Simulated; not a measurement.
# Ge2Te2P4, r2SCAN: a self-consistent calculation at fixed positions

Program: an electronic-structure code (development build), plane waves with its own PAW datasets. The cell is a known structure type with other elements put in, at an estimated volume. It was generated, and needn't be a real material.

## Input

Lengths are in Å, energies in eV and positions fractional. Keys for the starting density, mixing and convergence are left out.

```yaml
crystal:
  lattice:
    - [0.0, 5.910258, 0.0]
    - [5.910258, 0.0, 0.0]
    - [2.955129, 2.955129, -5.823661]
  atoms:
    - { symbol: Ge, position: [0.5, 0.5, 0.0] }
    - { symbol: Ge, position: [0.25, 0.75, 0.5] }
    - { symbol: Te, position: [0.0, 0.0, 0.0] }
    - { symbol: Te, position: [0.75, 0.25, 0.5] }
    - { symbol: P, position: [0.375, 0.389, 0.75] }
    - { symbol: P, position: [0.611, 0.125, 0.25] }
    - { symbol: P, position: [0.875, 0.861, 0.75] }
    - { symbol: P, position: [0.139, 0.625, 0.25] }
kpoints:
  mp_grid: { grid: [4, 4, 3], shift: [0.5, 0.5, 0.5] }
magnetization:
  spin_polarized: false
scf:
  occupations: { method: gaussian, width: 0.0796 }
  lower_state_search: "off"
hamiltonian:
  pseudopotentials: { kind: paw }
  xc: r2scan
basis:
  ecutwfc: 500
```

## Result

- Free energy: -25626.7029 eV per cell, -3203.3379 eV per atom (its zero depends on the PAW datasets)
- Energy extrapolated to zero smearing: -25626.6916 eV per cell
- Valence electrons: 80
- k-points at the start of the run: 16
- Spin: not polarised

Electrons near each atom are the smooth valence density's integral over a sphere (radii in Å: Ge 1.40, Te 1.40, P 1.39). The spheres may overlap, only waves up to 11 Å⁻¹ are summed, and the values aren't ionic charges.

| Atom | Electrons |
|---|---|
| Ge 1 | 12.86 |
| Ge 2 | 12.86 |
| Te 3 | 14.11 |
| Te 4 | 14.11 |
| P 5 | 4.47 |
| P 6 | 4.47 |
| P 7 | 4.47 |
| P 8 | 4.47 |

Long-wave Fourier components of the smooth valence density, as its integral over the cell times exp(-iG·r), in electrons:

| h k l | d, Å | Re | Im |
|---|---|---|---|
| 0 1 0 | 5.271 | 0.50 | -0.50 |
| 0 1 1 | 5.271 | 0.50 | 0.50 |
| 1 0 0 | 5.271 | 0.50 | 0.50 |
| 1 0 1 | 5.271 | 0.50 | -0.50 |
| 1 1 0 | 3.395 | 41.1 | 8.80 |
| 1 -1 1 | 3.395 | 41.1 | 8.80 |
| 1 -1 -1 | 3.395 | 41.1 | -8.80 |
| 1 1 2 | 3.395 | 41.1 | -8.80 |
| 0 1 -1 | 3.245 | 0.16 | 0.16 |
| 1 0 -1 | 3.245 | 0.16 | -0.16 |
| 0 1 2 | 3.245 | 0.16 | -0.16 |
| 1 0 2 | 3.245 | 0.16 | 0.16 |
| 0 2 1 | 2.955 | 30.9 | -0.01 |
| 2 0 1 | 2.955 | 30.9 | -0.01 |

This state isn't known to be the ground state.
